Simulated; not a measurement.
# Mn4Hg4, PBE +U: a self-consistent calculation at fixed positions

Program: an electronic-structure code (development build), plane waves with its own PAW datasets. The cell is strained, with displaced atoms. It was generated, and needn't be a real material.

## Input

Lengths are in Å, energies in eV and positions fractional. Keys for the starting density, mixing and convergence are left out.

```yaml
crystal:
  lattice:
    - [6.567776, 3.280989, 0.000958]
    - [-0.000694, 6.563365, 0.000652]
    - [0.000316, 0.000326, 3.283569]
  atoms:
    - { symbol: Mn, position: [0.287317, 0.095935, 0.460617], spin: 4.5 }
    - { symbol: Mn, position: [0.268019, 0.621716, 0.427648], spin: 4.5 }
    - { symbol: Mn, position: [0.746463, 0.416655, 0.455872], spin: 4.5 }
    - { symbol: Mn, position: [0.742944, 0.880223, 0.622083], spin: 4.5 }
    - { symbol: Hg, position: [0.018322, 0.969765, 0.95798] }
    - { symbol: Hg, position: [0.983253, 0.51174, 0.122247] }
    - { symbol: Hg, position: [0.512428, 0.301885, 0.076349] }
    - { symbol: Hg, position: [0.523335, 0.749437, 0.998132] }
kpoints:
  mp_grid: { grid: [3, 3, 6], shift: [0.5, 0.0, 0.5] }
magnetization:
  spin_polarized: true
scf:
  occupations: { method: fermi_dirac }
hamiltonian:
  pseudopotentials: { kind: paw }
  xc: pbe
  hubbard:
    projectors: atomic
    sites: [{ species: Mn, l: d, u: 1.96, j: 0.79 }]
basis:
  ecutwfc: 420
```

## Result

- Free energy: -70842.0952 eV per cell, -8855.2619 eV per atom (its zero depends on the PAW datasets)
- Energy extrapolated to zero smearing: -70842.0206 eV per cell
- Valence electrons: 140
- k-points at the start of the run: 27
- Spin: collinear
- Total spin moment of the cell: about 15.9 μB

Electrons near each atom are the smooth valence density's integral over a sphere (radii in Å: Mn 1.40, Hg 1.40). The spheres may overlap, only waves up to 11 Å⁻¹ are summed, and the values aren't ionic charges. The spin moments are the program's own, from other spheres that don't overlap.

| Atom | Electrons | Spin moment, μB |
|---|---|---|
| Mn 1 | 14.01 | 3.98 |
| Mn 2 | 14.33 | 3.65 |
| Mn 3 | 14.46 | 3.60 |
| Mn 4 | 14.23 | 3.78 |
| Hg 5 | 18.71 | 0.01 |
| Hg 6 | 18.82 | 0.04 |
| Hg 7 | 18.86 | 0.04 |
| Hg 8 | 18.95 | 0.03 |

Long-wave Fourier components of the smooth valence density, as its integral over the cell times exp(-iG·r), in electrons:

| h k l | d, Å | Re | Im |
|---|---|---|---|
| 1 0 0 | 6.568 | -5.60 | 4.30 |
| 0 1 0 | 5.872 | -6.39 | 9.64 |
| 1 1 0 | 5.871 | 2.09 | -2.96 |
| 1 -1 0 | 3.643 | 4.35 | -9.52 |
| 2 1 0 | 3.642 | 0.45 | -3.42 |
| 2 0 0 | 3.284 | 10.1 | -0.29 |
| 0 0 1 | 3.284 | 9.19 | -14.8 |
| 1 2 0 | 3.282 | 7.43 | -3.02 |
| 1 0 1 | 2.937 | -8.07 | 4.82 |
| 1 0 -1 | 2.937 | 11.0 | 2.69 |
| 0 2 0 | 2.936 | 11.4 | 9.48 |
| 2 2 0 | 2.935 | 2.59 | 15.9 |
| 1 1 1 | 2.866 | 4.49 | 3.71 |
| 0 1 1 | 2.866 | -8.92 | 25.8 |

A later search on this cell and these settings reached a state 8.8 meV per atom lower, so the state above isn't the ground state.
